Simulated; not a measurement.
# Te4Y2, ωPBEh: a self-consistent calculation at fixed positions

Program: an electronic-structure code (development build), plane waves with its own PAW datasets. The cell is a known structure type with other elements put in, at an estimated volume. It was generated, and needn't be a real material.

## Input

Lengths are in Å, energies in eV and positions fractional. Keys for the starting density, mixing and convergence are left out.

```yaml
crystal:
  lattice:
    - [4.515486, 0.0, 0.0]
    - [0.0, 4.515486, 0.0]
    - [0.0, 0.0, 9.094403]
  atoms:
    - { symbol: Te, position: [0.0, 0.0, 0.0] }
    - { symbol: Te, position: [0.5, 0.5, 0.0] }
    - { symbol: Te, position: [0.5, 0.0, 0.638] }
    - { symbol: Te, position: [0.0, 0.5, 0.362] }
    - { symbol: "Y", position: [0.5, 0.0, 0.275] }
    - { symbol: "Y", position: [0.0, 0.5, 0.725] }
kpoints:
  mp_grid: { grid: [3, 3, 1], shift: [0, 0, 0] }
magnetization:
  spin_polarized: false
scf:
  occupations: { method: fermi_dirac }
hamiltonian:
  pseudopotentials: { kind: paw }
  xc: wpbeh
basis:
  ecutwfc: 420
```

## Result

The hybrid ran on the mesh above. Its free energy and density were then corrected to a 4×4×2 mesh, by adding the change that a PBE run showed between the two meshes.

- Free energy: -35631.2063 eV per cell, -5938.5344 eV per atom (its zero depends on the PAW datasets)
- Valence electrons: 86
- k-points at the start of the run: 3
- Spin: not polarised

Electrons near each atom are the smooth valence density's integral over a sphere (radii in Å: Te 1.40, Y 1.40). The spheres may overlap, only waves up to 11 Å⁻¹ are summed, and the values aren't ionic charges.

| Atom | Electrons |
|---|---|
| Te 1 | 14.07 |
| Te 2 | 14.07 |
| Te 3 | 14.16 |
| Te 4 | 14.16 |
| Y 5 | 8.63 |
| Y 6 | 8.63 |

Long-wave Fourier components of the smooth valence density, as its integral over the cell times exp(-iG·r), in electrons:

| h k l | d, Å | Re | Im |
|---|---|---|---|
| 0 0 1 | 9.094 | 7.40 | 0.00 |
| 0 0 2 | 4.547 | 6.62 | 0.00 |
| 0 1 1 | 4.044 | 0.00 | 4.41 |
| 0 1 -1 | 4.044 | 0.00 | -4.41 |
| 1 0 1 | 4.044 | 0.00 | -4.41 |
| 1 0 -1 | 4.044 | 0.00 | 4.41 |
| 0 1 2 | 3.204 | 0.00 | -16.3 |
| 0 1 -2 | 3.204 | 0.00 | 16.3 |
| 1 0 2 | 3.204 | 0.00 | 16.3 |
| 1 0 -2 | 3.204 | 0.00 | -16.3 |
| 1 1 0 | 3.193 | -11.1 | 0.00 |
| 1 -1 0 | 3.193 | -11.1 | 0.00 |
| 0 0 3 | 3.031 | 39.6 | 0.00 |
| 1 1 1 | 3.013 | 32.7 | 0.00 |

This state isn't known to be the ground state.
